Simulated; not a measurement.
# B2Co3Hf, a composed functional: a self-consistent calculation at fixed positions

Program: an electronic-structure code (development build), plane waves with its own PAW datasets. The cell is strained, with displaced atoms. It was generated, and needn't be a real material.

## Input

Lengths are in Å, energies in eV and positions fractional. Keys for the starting density, mixing and convergence are left out.

```yaml
crystal:
  lattice:
    - [2.278675, 4.065858, -0.020728]
    - [-2.314382, 4.086473, -0.052891]
    - [0.020175, -0.026662, 3.011855]
  atoms:
    - { symbol: B, position: [0.254921, 0.315959, 0.996957] }
    - { symbol: B, position: [0.627636, 0.634842, 0.993324] }
    - { symbol: Co, position: [0.528508, 0.492785, 0.484427] }
    - { symbol: Co, position: [0.491345, 0.052268, 0.531504] }
    - { symbol: Co, position: [0.002663, 0.497732, 0.578174] }
    - { symbol: Hf, position: [0.970195, 0.020851, 0.074594] }
kpoints:
  mp_grid: { grid: [5, 5, 6], shift: [0.0, 0.0, 0.0] }
magnetization:
  spin_polarized: false
scf:
  occupations: { method: cold, width: 0.0157 }
  lower_state_search: "off"
hamiltonian:
  pseudopotentials: { kind: paw }
  xc: { exchange: r2scan, correlation: pbe }
basis:
  ecutwfc: 500
```

## Result

- Free energy: -31436.5676 eV per cell, -5239.4279 eV per atom (its zero depends on the PAW datasets)
- Energy extrapolated to zero smearing: -31436.5675 eV per cell
- Valence electrons: 83
- k-points at the start of the run: 76
- Spin: not polarised

Electrons near each atom are the smooth valence density's integral over a sphere (radii in Å: B 1.15, Co 1.39, Hf 1.40). The spheres may overlap, only waves up to 11 Å⁻¹ are summed, and the values aren't ionic charges.

| Atom | Electrons |
|---|---|
| B 1 | 4.04 |
| B 2 | 3.60 |
| Co 3 | 18.18 |
| Co 4 | 18.07 |
| Co 5 | 18.34 |
| Hf 6 | 24.31 |

Long-wave Fourier components of the smooth valence density, as its integral over the cell times exp(-iG·r), in electrons:

| h k l | d, Å | Re | Im |
|---|---|---|---|
| 1 1 0 | 4.076 | 4.59 | 2.01 |
| 0 1 0 | 4.016 | 3.08 | -8.52 |
| 1 0 0 | 3.986 | 4.56 | 4.77 |
| 0 0 1 | 3.011 | -17.9 | -0.49 |
| 1 1 -1 | 2.443 | 22.0 | 14.0 |
| 0 1 -1 | 2.433 | 22.8 | 11.1 |
| 1 0 1 | 2.406 | 25.8 | -1.44 |
| 1 1 1 | 2.402 | 21.0 | -16.4 |
| 1 0 -1 | 2.399 | 22.4 | 3.29 |
| 0 1 1 | 2.386 | 22.2 | -6.39 |
| 1 2 0 | 2.347 | 6.65 | 7.48 |
| 2 1 0 | 2.330 | 4.21 | 6.12 |
| 1 -1 0 | 2.296 | 4.64 | -1.31 |
| 2 2 0 | 2.038 | 39.5 | -6.80 |

This state isn't known to be the ground state.
